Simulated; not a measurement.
# Rh6B2Tb2, PBE: a self-consistent calculation at fixed positions

Program: an electronic-structure code (development build), plane waves with its own PAW datasets. The cell matches entry 1511315 of the Crystallography Open Database, at 1.026 times its volume per atom.

## Input

Lengths are in Å, energies in eV and positions fractional. Keys for the starting density, mixing and convergence are left out.

```yaml
crystal:
  lattice:
    - [4.21102698, 0.0, 0.0]
    - [0.0, 8.42205395, 0.0]
    - [0.0, 0.0, 4.21102698]
  atoms:
    - { symbol: Rh, position: [0.0, 0.25, 0.5] }
    - { symbol: Rh, position: [0.0, 0.75, 0.5] }
    - { symbol: Rh, position: [0.5, 0.0, 0.5] }
    - { symbol: Rh, position: [0.5, 0.5, 0.5] }
    - { symbol: Rh, position: [0.5, 0.25, 0.0] }
    - { symbol: Rh, position: [0.5, 0.75, 0.0] }
    - { symbol: B, position: [0.5, 0.25, 0.5] }
    - { symbol: B, position: [0.5, 0.75, 0.5] }
    - { symbol: Tb, position: [0.0, 0.0, 0.0] }
    - { symbol: Tb, position: [0.0, 0.5, 0.0] }
kpoints:
  mp_grid: { grid: [4, 2, 4], shift: [0.5, 0.5, 0.5] }
magnetization:
  spin_polarized: true
scf:
  occupations: { method: methfessel_paxton, width: 0.0522 }
hamiltonian:
  pseudopotentials: { kind: paw }
  xc: pbe
basis:
  ecutwfc: 420
```

## Result

- Free energy: -58624.0784 eV per cell, -5862.4078 eV per atom (its zero depends on the PAW datasets)
- Energy extrapolated to zero smearing: -58624.0792 eV per cell
- Valence electrons: 146
- k-points at the start of the run: 16 (the crystal's symmetry wasn't imposed)
- Spin: collinear
- Total spin moment of the cell: about 12.6 μB

Electrons near each atom are the smooth valence density's integral over a sphere (radii in Å: Rh 1.40, B 1.15, Tb 1.40). The spheres may overlap, only waves up to 11 Å⁻¹ are summed, and the values aren't ionic charges. The spin moments are the program's own, from other spheres that don't overlap.

| Atom | Electrons | Spin moment, μB |
|---|---|---|
| Rh 1 | 16.44 | 0.06 |
| Rh 2 | 16.44 | 0.06 |
| Rh 3 | 16.44 | 0.08 |
| Rh 4 | 16.44 | 0.08 |
| Rh 5 | 16.44 | 0.08 |
| Rh 6 | 16.44 | 0.08 |
| B 7 | 3.36 | 0.00 |
| B 8 | 3.36 | 0.00 |
| Tb 9 | 16.83 | 5.99 |
| Tb 10 | 16.83 | 5.99 |

Long-wave Fourier components of the smooth valence density, as its integral over the cell times exp(-iG·r), in electrons:

| h k l | d, Å | Re | Im |
|---|---|---|---|
| 0 0 1 | 4.211 | -2.08 | 0.00 |
| 1 0 0 | 4.211 | -2.07 | 0.00 |
| 0 2 0 | 4.211 | -2.08 | 0.00 |
| 1 0 1 | 2.978 | 4.17 | 0.00 |
| 1 0 -1 | 2.978 | 4.17 | 0.00 |
| 0 2 1 | 2.978 | 4.16 | 0.00 |
| 0 2 -1 | 2.978 | 4.16 | 0.00 |
| 1 2 0 | 2.978 | 4.17 | 0.00 |
| 1 -2 0 | 2.978 | 4.17 | 0.00 |
| 1 2 1 | 2.431 | 69.2 | 0.00 |
| 1 2 -1 | 2.431 | 69.2 | 0.00 |
| 1 -2 1 | 2.431 | 69.2 | 0.00 |
| 1 -2 -1 | 2.431 | 69.2 | 0.00 |
| 0 0 2 | 2.106 | 60.4 | 0.00 |

This state isn't known to be the ground state. An open f shell has many self-consistent states, and a run often ends in a higher one.
